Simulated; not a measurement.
# YNaSe2, a composed functional: a self-consistent calculation at fixed positions

Program: an electronic-structure code (development build), plane waves with its own PAW datasets. The cell is a known structure type with other elements put in, at an estimated volume. It was generated, and needn't be a real material.

## Input

Lengths are in Å, energies in eV and positions fractional. Keys for the starting density, mixing and convergence are left out.

```yaml
crystal:
  lattice:
    - [4.136302, 0.0, 0.0]
    - [-2.068151, 3.582145, 0.0]
    - [-2.068151, 1.194048, 6.916462]
  atoms:
    - { symbol: "Y", position: [0.5, 0.5, 0.5] }
    - { symbol: Na, position: [0.0, 0.0, 0.0] }
    - { symbol: Se, position: [0.2426, 0.7574, 0.7278] }
    - { symbol: Se, position: [0.7574, 0.2426, 0.2722] }
kpoints:
  mp_grid: { grid: [5, 5, 3], shift: [0.5, 0.5, 0.0] }
magnetization:
  spin_polarized: false
scf:
  occupations: { method: fermi_dirac }
  lower_state_search: "off"
hamiltonian:
  pseudopotentials: { kind: paw }
  xc: { exchange: { b88: 0.36, rpw86: 0.64 }, correlation: pbe }
basis:
  ecutwfc: 420
```

## Result

- Free energy: -16367.1257 eV per cell, -4091.7814 eV per atom (its zero depends on the PAW datasets)
- Energy extrapolated to zero smearing: -16367.1257 eV per cell
- Valence electrons: 52
- k-points at the start of the run: 24
- Spin: not polarised

Electrons near each atom are the smooth valence density's integral over a sphere (radii in Å: Y 1.40, Na 1.40, Se 1.40). The spheres may overlap, only waves up to 11 Å⁻¹ are summed, and the values aren't ionic charges.

| Atom | Electrons |
|---|---|
| Y 1 | 8.82 |
| Na 2 | 8.25 |
| Se 3 | 15.14 |
| Se 4 | 15.14 |

Long-wave Fourier components of the smooth valence density, as its integral over the cell times exp(-iG·r), in electrons:

| h k l | d, Å | Re | Im |
|---|---|---|---|
| 0 0 1 | 6.917 | -5.02 | 0.00 |
| 0 1 0 | 3.530 | 2.05 | 0.00 |
| 1 0 0 | 3.530 | 2.05 | 0.00 |
| 1 -1 -1 | 3.530 | 2.05 | 0.00 |
| 0 0 2 | 3.458 | -9.88 | 0.00 |
| 0 1 1 | 3.386 | -10.6 | 0.00 |
| 1 -1 0 | 3.386 | -10.6 | 0.00 |
| 1 0 -1 | 3.386 | -10.6 | 0.00 |
| 0 1 -1 | 2.948 | 33.0 | 0.00 |
| 1 0 1 | 2.948 | 33.0 | 0.00 |
| 1 -1 -2 | 2.948 | 33.0 | 0.00 |
| 0 1 2 | 2.712 | 6.47 | 0.00 |
| 1 0 -2 | 2.712 | 6.47 | 0.00 |
| 1 -1 1 | 2.712 | 6.47 | 0.00 |

This state isn't known to be the ground state.
